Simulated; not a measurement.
# Na4H3AlO2, PBE: a self-consistent calculation at fixed positions

Program: an electronic-structure code (development build), plane waves with its own PAW datasets. The cell is a stack of two films. It was generated, and needn't be a real material.

## Input

Lengths are in Å, energies in eV and positions fractional. Keys for the starting density, mixing and convergence are left out.

```yaml
crystal:
  lattice:
    - [3.175332, -0.005789, -0.001041]
    - [1.582652, 2.746395, -0.049034]
    - [-0.00497, -0.267365, 15.092526]
  atoms:
    - { symbol: Na, position: [0.796276, 0.962309, 0.167289] }
    - { symbol: Na, position: [0.143127, 0.281108, 0.391929] }
    - { symbol: Na, position: [0.493947, 0.620951, 0.612242] }
    - { symbol: H, position: [0.174708, 0.248555, 0.055016] }
    - { symbol: H, position: [0.494847, 0.583021, 0.274615] }
    - { symbol: H, position: [0.846481, 0.920349, 0.499376] }
    - { symbol: Na, position: [0.527043, 0.20068, 0.730558] }
    - { symbol: Al, position: [0.811721, 0.550039, 0.873749] }
    - { symbol: O, position: [0.516925, 0.182036, 0.926304] }
    - { symbol: O, position: [0.162694, 0.897191, 0.823568] }
kpoints:
  mp_grid: { grid: [6, 7, 2], shift: [0.0, 0.0, 0.5] }
magnetization:
  spin_polarized: false
scf:
  occupations: { method: fermi_dirac }
  lower_state_search: "off"
hamiltonian:
  pseudopotentials: { kind: paw }
  xc: pbe
basis:
  ecutwfc: 420
```

## Result

- Free energy: -7665.0264 eV per cell, -766.5026 eV per atom (its zero depends on the PAW datasets)
- Energy extrapolated to zero smearing: -7664.9822 eV per cell
- Valence electrons: 54
- k-points at the start of the run: 42
- Spin: not polarised

Electrons near each atom are the smooth valence density's integral over a sphere (radii in Å: Na 1.40, H 0.66, Al 1.40, O 0.95). The spheres may overlap, only waves up to 11 Å⁻¹ are summed, and the values aren't ionic charges.

| Atom | Electrons |
|---|---|
| Na 1 | 8.27 |
| Na 2 | 8.26 |
| Na 3 | 8.44 |
| H 4 | 0.49 |
| H 5 | 0.61 |
| H 6 | 0.60 |
| Na 7 | 8.68 |
| Al 8 | 3.15 |
| O 9 | 5.68 |
| O 10 | 5.77 |

Long-wave Fourier components of the smooth valence density, as its integral over the cell times exp(-iG·r), in electrons:

| h k l | d, Å | Re | Im |
|---|---|---|---|
| 0 0 1 | 15.085 | -0.53 | 9.90 |
| 0 0 2 | 7.543 | -8.46 | 1.90 |
| 0 0 3 | 5.029 | -3.02 | -1.85 |
| 0 0 4 | 3.771 | -12.3 | 8.98 |
| 0 0 5 | 3.017 | 10.7 | 8.99 |
| 1 0 0 | 2.754 | -8.79 | -0.95 |
| 0 1 0 | 2.748 | 7.31 | -7.55 |
| 1 1 0 | 2.745 | 1.25 | 7.98 |
| 0 1 -1 | 2.720 | 9.66 | 1.18 |
| 1 0 1 | 2.717 | 4.56 | -8.75 |
| 1 1 -1 | 2.709 | 1.42 | 1.85 |
| 1 0 -1 | 2.701 | -3.32 | 18.4 |
| 1 1 1 | 2.692 | 0.35 | 17.5 |
| 0 1 1 | 2.687 | 9.71 | -1.52 |

This state isn't known to be the ground state.
